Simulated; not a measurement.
# Ba2O6NaOs, PBE: a self-consistent calculation at fixed positions

Program: an electronic-structure code (development build), plane waves with its own PAW datasets. The cell is strained, with displaced atoms. It was generated, and needn't be a real material.

## Input

Lengths are in Å, energies in eV and positions fractional. Keys for the starting density, mixing and convergence are left out.

```yaml
crystal:
  lattice:
    - [0.011226, 4.117531, 4.140714]
    - [4.068801, -0.047123, 4.199062]
    - [4.021493, 4.128571, 0.000186]
  atoms:
    - { symbol: Ba, position: [0.235532, 0.242467, 0.259064] }
    - { symbol: Ba, position: [0.736988, 0.735195, 0.771147] }
    - { symbol: O, position: [0.79887, 0.220424, 0.210736] }
    - { symbol: O, position: [0.212086, 0.783791, 0.222513] }
    - { symbol: O, position: [0.207309, 0.784181, 0.786573] }
    - { symbol: O, position: [0.770168, 0.225316, 0.77085] }
    - { symbol: O, position: [0.244364, 0.218377, 0.761259] }
    - { symbol: O, position: [0.779665, 0.77431, 0.22664] }
    - { symbol: Na, position: [0.487432, 0.512083, 0.487752] }
    - { symbol: Os, position: [0.007569, 0.97283, 0.002557] }
kpoints:
  mp_grid: { grid: [4, 4, 4], shift: [0.5, 0.5, 0.5] }
magnetization:
  spin_polarized: false
scf:
  occupations: { method: fermi_dirac }
  lower_state_search: "off"
hamiltonian:
  pseudopotentials: { kind: paw }
  xc: pbe
basis:
  ecutwfc: 420
```

## Result

- Free energy: -28178.1561 eV per cell, -2817.8156 eV per atom (its zero depends on the PAW datasets)
- Energy extrapolated to zero smearing: -28178.0826 eV per cell
- Valence electrons: 81
- k-points at the start of the run: 32
- Spin: not polarised

Electrons near each atom are the smooth valence density's integral over a sphere (radii in Å: Ba 1.40, O 0.95, Na 1.40, Os 1.40). The spheres may overlap, only waves up to 11 Å⁻¹ are summed, and the values aren't ionic charges.

| Atom | Electrons |
|---|---|
| Ba 1 | 7.37 |
| Ba 2 | 7.37 |
| O 3 | 5.75 |
| O 4 | 5.83 |
| O 5 | 5.98 |
| O 6 | 5.68 |
| O 7 | 5.66 |
| O 8 | 5.81 |
| Na 9 | 8.61 |
| Os 10 | 17.23 |

Long-wave Fourier components of the smooth valence density, as the integral over the cell of the density times exp(-iG·r), in electrons:

| h k l | d, Å | Re | Im |
|---|---|---|---|
| 0 1 0 | 4.813 | 10.1 | 2.30 |
| 1 1 1 | 4.741 | 9.25 | 0.53 |
| 0 0 1 | 4.739 | 10.2 | -0.67 |
| 1 0 0 | 4.724 | 10.6 | -1.14 |
| 1 1 0 | 4.169 | 18.7 | 0.15 |
| 1 0 1 | 4.146 | 18.8 | -0.73 |
| 0 1 1 | 4.039 | 19.4 | 2.60 |
| 0 1 -1 | 2.961 | 13.5 | 2.03 |
| 1 2 1 | 2.922 | 13.5 | 3.67 |
| 2 1 1 | 2.920 | 13.4 | 2.01 |
| 1 -1 0 | 2.906 | 14.0 | -2.26 |
| 1 1 2 | 2.881 | 13.5 | 1.35 |
| 1 0 -1 | 2.881 | 13.9 | 2.41 |
| 1 2 0 | 2.527 | -0.24 | 2.70 |

This state isn't known to be the ground state.
